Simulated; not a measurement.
# Cm2As2, a composed functional: a self-consistent calculation at fixed positions

Program: an electronic-structure code (development build), plane waves with its own PAW datasets. The cell is strained, with displaced atoms. It was generated, and needn't be a real material.

## Input

Lengths are in Å, energies in eV and positions fractional. Keys for the starting density, mixing and convergence are left out.

```yaml
crystal:
  lattice:
    - [-2.955, 5.769181, 2.848707]
    - [2.925051, -0.02613, 2.871019]
    - [2.916153, 2.873783, -0.017233]
  atoms:
    - { symbol: Cm, position: [0.281945, 0.765568, 0.474317] }
    - { symbol: Cm, position: [0.760674, 0.264359, 0.485309] }
    - { symbol: As, position: [0.002541, 0.970223, 0.983582] }
    - { symbol: As, position: [0.473967, 0.48801, 0.979698] }
kpoints:
  mp_grid: { grid: [3, 5, 5], shift: [0.5, 0.0, 0.5] }
magnetization:
  spin_polarized: false
scf:
  occupations: { method: fermi_dirac }
  lower_state_search: standard
hamiltonian:
  pseudopotentials: { kind: paw }
  xc: { exchange: r2scan, correlation: pbesol }
basis:
  ecutwfc: 500
```

## Result

- Free energy: -42168.3005 eV per cell, -10542.0751 eV per atom (its zero depends on the PAW datasets)
- Energy extrapolated to zero smearing: -42168.2075 eV per cell
- Valence electrons: 66
- k-points at the start of the run: 38
- Spin: not polarised

Electrons near each atom are the smooth valence density's integral over a sphere (radii in Å: Cm 1.40, As 1.40). The spheres may overlap, only waves up to 11 Å⁻¹ are summed, and the values aren't ionic charges.

| Atom | Electrons |
|---|---|
| Cm 1 | 15.56 |
| Cm 2 | 15.45 |
| As 3 | 14.32 |
| As 4 | 14.50 |

Long-wave Fourier components of the smooth valence density, as its integral over the cell times exp(-iG·r), in electrons:

| h k l | d, Å | Re | Im |
|---|---|---|---|
| 1 0 0 | 6.688 | -1.86 | -2.21 |
| 0 1 1 | 3.507 | 0.43 | 0.97 |
| 1 0 1 | 3.486 | 1.14 | -2.26 |
| 0 1 0 | 3.483 | -0.09 | 1.23 |
| 1 -1 0 | 3.361 | 0.23 | -0.41 |
| 0 0 1 | 3.348 | 0.50 | -0.17 |
| 2 0 0 | 3.344 | 0.85 | 8.81 |
| 1 1 1 | 3.321 | -0.55 | 8.99 |
| 1 -1 -1 | 2.928 | 37.9 | -6.51 |
| 2 0 1 | 2.885 | 36.9 | 2.53 |
| 1 1 0 | 2.874 | 37.1 | -0.07 |
| 2 -1 0 | 2.679 | 2.23 | -4.75 |
| 1 0 -1 | 2.664 | 1.57 | -1.89 |
| 2 1 1 | 2.628 | 2.60 | -2.74 |

This state isn't known to be the ground state.
